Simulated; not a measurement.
# Pt4Ge4, r2SCAN: a self-consistent calculation at fixed positions

Program: an electronic-structure code (development build), plane waves with its own PAW datasets. The cell matches entry 9008939 of the Crystallography Open Database, at 0.980 times its volume per atom.

## Input

Lengths are in Å, energies in eV and positions fractional. Keys for the starting density, mixing and convergence are left out.

```yaml
crystal:
  lattice:
    - [6.04706397, 0.0, 0.0]
    - [0.0, 5.69345773, 0.0]
    - [0.0, 0.0, 3.67611428]
  atoms:
    - { symbol: Pt, position: [0.195, 0.01, 0.25] }
    - { symbol: Pt, position: [0.805, 0.99, 0.75] }
    - { symbol: Pt, position: [0.695, 0.49, 0.75] }
    - { symbol: Pt, position: [0.305, 0.51, 0.25] }
    - { symbol: Ge, position: [0.59, 0.195, 0.25] }
    - { symbol: Ge, position: [0.41, 0.805, 0.75] }
    - { symbol: Ge, position: [0.09, 0.305, 0.75] }
    - { symbol: Ge, position: [0.91, 0.695, 0.25] }
kpoints:
  mp_grid: { grid: [3, 3, 5], shift: [0.0, 0.0, 0.0] }
magnetization:
  spin_polarized: false
scf:
  occupations: { method: tetrahedron }
  lower_state_search: "off"
hamiltonian:
  pseudopotentials: { kind: paw }
  xc: r2scan
basis:
  ecutwfc: 500
```

## Result

- Free energy: -67362.3538 eV per cell, -8420.2942 eV per atom (its zero depends on the PAW datasets)
- Valence electrons: 128
- k-points at the start of the run: 12
- Spin: not polarised

Electrons near each atom are the smooth valence density's integral over a sphere (radii in Å: Pt 1.40, Ge 1.40). The spheres may overlap, only waves up to 11 Å⁻¹ are summed, and the values aren't ionic charges.

| Atom | Electrons |
|---|---|
| Pt 1 | 17.29 |
| Pt 2 | 17.29 |
| Pt 3 | 17.29 |
| Pt 4 | 17.29 |
| Ge 5 | 13.29 |
| Ge 6 | 13.29 |
| Ge 7 | 13.29 |
| Ge 8 | 13.29 |

Long-wave Fourier components of the smooth valence density, as its integral over the cell times exp(-iG·r), in electrons:

| h k l | d, Å | Re | Im |
|---|---|---|---|
| 1 1 0 | 4.145 | 5.62 | 0.00 |
| 1 -1 0 | 4.145 | 5.62 | 0.00 |
| 1 0 1 | 3.141 | -21.5 | 0.00 |
| 1 0 -1 | 3.141 | 21.5 | 0.00 |
| 2 0 0 | 3.023 | -17.3 | 0.00 |
| 0 2 0 | 2.847 | 12.3 | 0.00 |
| 1 1 1 | 2.750 | 28.2 | 0.00 |
| 1 1 -1 | 2.750 | -28.2 | 0.00 |
| 1 -1 1 | 2.750 | -28.2 | 0.00 |
| 1 -1 -1 | 2.750 | 28.2 | 0.00 |
| 2 1 0 | 2.670 | -32.2 | 0.00 |
| 2 -1 0 | 2.670 | 32.2 | 0.00 |
| 1 2 0 | 2.576 | 7.66 | 0.00 |
| 1 -2 0 | 2.576 | -7.66 | 0.00 |

This state isn't known to be the ground state.
